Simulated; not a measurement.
# Cl12Al4, r2SCAN: a self-consistent calculation at fixed positions

Program: an electronic-structure code (development build), plane waves with its own PAW datasets. The cell is a slab in vacuum. It was generated, and needn't be a real material.

## Input

Lengths are in Å, energies in eV and positions fractional. Keys for the starting density, mixing and convergence are left out.

```yaml
crystal:
  lattice:
    - [5.912021, 0.0, 0.0]
    - [0.861861, -6.295519, 0.0]
    - [0.0, 0.0, 26.65600408]
  atoms:
    - { symbol: Cl, position: [0.495268, 0.26635, 0.36123503] }
    - { symbol: Cl, position: [0.937151, 0.422519, 0.54635861] }
    - { symbol: Cl, position: [0.720361, 0.926281, 0.4535212] }
    - { symbol: Cl, position: [0.15781, 0.08822, 0.63725668] }
    - { symbol: Cl, position: [0.664628, 0.77731, 0.33352565] }
    - { symbol: Cl, position: [0.159858, 0.964118, 0.52365783] }
    - { symbol: Cl, position: [0.943719, 0.312337, 0.42499054] }
    - { symbol: Cl, position: [0.39581, 0.521286, 0.61344973] }
    - { symbol: Cl, position: [0.228882, 0.833124, 0.38866915] }
    - { symbol: Cl, position: [0.658504, 0.040044, 0.57164418] }
    - { symbol: Cl, position: [0.486986, 0.398918, 0.49511382] }
    - { symbol: Cl, position: [0.932573, 0.559075, 0.6811225] }
    - { symbol: Al, position: [0.299841, 0.023204, 0.3188775] }
    - { symbol: Al, position: [0.797042, 0.184905, 0.50683145] }
    - { symbol: Al, position: [0.816129, 0.045134, 0.3799451] }
    - { symbol: Al, position: [0.310147, 0.238034, 0.5633816] }
kpoints:
  mp_grid: { grid: [3, 3, 1], shift: [0.5, 0.5, 0.0] }
magnetization:
  spin_polarized: false
scf:
  occupations: { method: methfessel_paxton, width: 0.0209 }
  lower_state_search: "off"
hamiltonian:
  pseudopotentials: { kind: paw }
  xc: r2scan
efield:
  axis: 3
  dipole_correction: true
basis:
  ecutwfc: 500
```

## Result

- Free energy: -15181.8859 eV per cell, -948.8679 eV per atom (its zero depends on the PAW datasets)
- Energy extrapolated to zero smearing: -15181.8850 eV per cell
- Valence electrons: 96
- k-points at the start of the run: 5
- Spin: not polarised

Electrons near each atom are the smooth valence density's integral over a sphere (radii in Å: Cl 1.28, Al 1.40). The spheres may overlap, only waves up to 11 Å⁻¹ are summed, and the values aren't ionic charges.

| Atom | Electrons |
|---|---|
| Cl 1 | 6.29 |
| Cl 2 | 6.37 |
| Cl 3 | 6.36 |
| Cl 4 | 6.07 |
| Cl 5 | 6.24 |
| Cl 6 | 6.29 |
| Cl 7 | 6.28 |
| Cl 8 | 6.10 |
| Cl 9 | 6.24 |
| Cl 10 | 6.36 |
| Cl 11 | 6.35 |
| Cl 12 | 5.85 |
| Al 13 | 1.92 |
| Al 14 | 2.88 |
| Al 15 | 2.22 |
| Al 16 | 2.27 |

Long-wave Fourier components of the smooth valence density, as its integral over the cell times exp(-iG·r), in electrons:

| h k l | d, Å | Re | Im |
|---|---|---|---|
| 0 0 1 | 26.656 | -74.4 | -2.29 |
| 0 0 2 | 13.328 | 27.8 | 1.81 |
| 0 0 3 | 8.885 | 8.12 | 1.66 |
| 0 0 4 | 6.664 | -14.9 | -5.93 |
| 0 1 0 | 6.295 | 6.16 | -8.83 |
| 0 1 1 | 6.127 | -2.57 | 1.20 |
| 0 1 -1 | 6.127 | -9.35 | 18.5 |
| 1 0 0 | 5.857 | -0.17 | 2.35 |
| 1 0 1 | 5.721 | 5.13 | 6.86 |
| 1 0 -1 | 5.721 | -4.67 | -11.2 |
| 0 1 2 | 5.692 | 0.00 | -2.35 |
| 0 1 -2 | 5.692 | 9.41 | -19.1 |
| 1 0 2 | 5.362 | -6.66 | -4.67 |
| 1 0 -2 | 5.362 | 7.48 | 9.64 |

This state isn't known to be the ground state.
